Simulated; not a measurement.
# Pb2I2F2, PBE: a self-consistent calculation at fixed positions

Program: an electronic-structure code (development build), plane waves with its own PAW datasets. The cell matches entry 2200401 of the Crystallography Open Database, at 1.033 times its volume per atom.

## Input

Lengths are in Å, energies in eV and positions fractional. Keys for the starting density, mixing and convergence are left out.

```yaml
crystal:
  lattice:
    - [4.283706, 0.0, 0.0]
    - [0.0, 4.283706, 0.0]
    - [0.0, 0.0, 8.896167]
  atoms:
    - { symbol: Pb, position: [0.25, 0.25, 0.16392] }
    - { symbol: Pb, position: [0.75, 0.75, 0.83608] }
    - { symbol: I, position: [0.25, 0.25, 0.66297] }
    - { symbol: I, position: [0.75, 0.75, 0.33703] }
    - { symbol: F, position: [0.75, 0.25, 0.0] }
    - { symbol: F, position: [0.25, 0.75, 0.0] }
kpoints:
  mp_grid: { grid: [4, 4, 2], shift: [0.5, 0.5, 0.5] }
magnetization:
  spin_polarized: false
scf:
  occupations: { method: fermi_dirac }
  lower_state_search: "off"
hamiltonian:
  pseudopotentials: { kind: paw }
  xc: pbe
basis:
  ecutwfc: 420
```

## Result

- Free energy: -40458.8052 eV per cell, -6743.1342 eV per atom (its zero depends on the PAW datasets)
- Energy extrapolated to zero smearing: -40458.8052 eV per cell
- Valence electrons: 76
- k-points at the start of the run: 3
- Spin: not polarised

Electrons near each atom are the smooth valence density's integral over a sphere (radii in Å: Pb 1.40, I 1.40, F 0.96). The spheres may overlap, only waves up to 11 Å⁻¹ are summed, and the values aren't ionic charges.

| Atom | Electrons |
|---|---|
| Pb 1 | 11.74 |
| Pb 2 | 11.74 |
| I 3 | 15.09 |
| I 4 | 15.09 |
| F 5 | 6.66 |
| F 6 | 6.66 |

Long-wave Fourier components of the smooth valence density, as its integral over the cell times exp(-iG·r), in electrons:

| h k l | d, Å | Re | Im |
|---|---|---|---|
| 0 0 1 | 8.896 | 10.2 | 0.00 |
| 0 0 2 | 4.448 | -8.91 | 0.00 |
| 0 1 1 | 3.860 | 5.15 | 0.00 |
| 0 1 -1 | 3.860 | -5.15 | 0.00 |
| 1 0 1 | 3.860 | 5.15 | 0.00 |
| 1 0 -1 | 3.860 | -5.15 | 0.00 |
| 0 1 2 | 3.086 | -31.9 | 0.00 |
| 0 1 -2 | 3.086 | 31.9 | 0.00 |
| 1 0 2 | 3.086 | -31.9 | 0.00 |
| 1 0 -2 | 3.086 | 31.9 | 0.00 |
| 1 1 0 | 3.029 | -24.3 | 0.00 |
| 1 -1 0 | 3.029 | 24.3 | 0.00 |
| 0 0 3 | 2.965 | 16.1 | 0.00 |
| 1 1 1 | 2.867 | 13.5 | 0.00 |

This state isn't known to be the ground state.
